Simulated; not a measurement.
# Ba2Zn2P2F2, LDA: a self-consistent calculation at fixed positions

Program: an electronic-structure code (development build), plane waves with its own PAW datasets. The cell matches entry 7203812 of the Crystallography Open Database, at 1.002 times its volume per atom.

## Input

Lengths are in Å, energies in eV and positions fractional. Keys for the starting density, mixing and convergence are left out.

```yaml
crystal:
  lattice:
    - [4.159615, 0.0, 0.0]
    - [0.0, 4.159615, 0.0]
    - [0.0, 0.0, 9.464883]
  atoms:
    - { symbol: Ba, position: [0.25, 0.25, 0.33177] }
    - { symbol: Ba, position: [0.75, 0.75, 0.66823] }
    - { symbol: Zn, position: [0.25, 0.75, 0.0] }
    - { symbol: Zn, position: [0.75, 0.25, 0.0] }
    - { symbol: P, position: [0.75, 0.75, 0.1491] }
    - { symbol: P, position: [0.25, 0.25, 0.8509] }
    - { symbol: F, position: [0.25, 0.75, 0.5] }
    - { symbol: F, position: [0.75, 0.25, 0.5] }
kpoints:
  mp_grid: { grid: [4, 4, 2], shift: [0.0, 0.0, 0.5] }
magnetization:
  spin_polarized: false
scf:
  occupations: { method: fermi_dirac }
  lower_state_search: "off"
hamiltonian:
  pseudopotentials: { kind: paw }
  xc: lda
basis:
  ecutwfc: 420
```

## Result

- Free energy: -21100.8540 eV per cell, -2637.6067 eV per atom (its zero depends on the PAW datasets)
- Energy extrapolated to zero smearing: -21100.8444 eV per cell
- Valence electrons: 68
- k-points at the start of the run: 6
- Spin: not polarised

Electrons near each atom are the smooth valence density's integral over a sphere (radii in Å: Ba 1.40, Zn 1.40, P 1.39, F 0.96). The spheres may overlap, only waves up to 11 Å⁻¹ are summed, and the values aren't ionic charges.

| Atom | Electrons |
|---|---|
| Ba 1 | 7.36 |
| Ba 2 | 7.36 |
| Zn 3 | 11.32 |
| Zn 4 | 11.32 |
| P 5 | 4.54 |
| P 6 | 4.54 |
| F 7 | 6.68 |
| F 8 | 6.68 |

Long-wave Fourier components of the smooth valence density, as its integral over the cell times exp(-iG·r), in electrons:

| h k l | d, Å | Re | Im |
|---|---|---|---|
| 0 0 1 | 9.465 | 6.02 | 0.00 |
| 0 0 2 | 4.732 | 24.7 | 0.00 |
| 0 1 1 | 3.808 | -4.09 | 0.00 |
| 0 1 -1 | 3.808 | 4.09 | 0.00 |
| 1 0 1 | 3.808 | -4.09 | 0.00 |
| 1 0 -1 | 3.808 | 4.09 | 0.00 |
| 0 0 3 | 3.155 | 9.67 | 0.00 |
| 0 1 2 | 3.124 | 10.1 | 0.00 |
| 0 1 -2 | 3.124 | -10.1 | 0.00 |
| 1 0 2 | 3.124 | 10.1 | 0.00 |
| 1 0 -2 | 3.124 | -10.1 | 0.00 |
| 1 1 0 | 2.941 | 17.5 | 0.00 |
| 1 -1 0 | 2.941 | -17.5 | 0.00 |
| 1 1 1 | 2.809 | 6.77 | 0.00 |

This state isn't known to be the ground state.
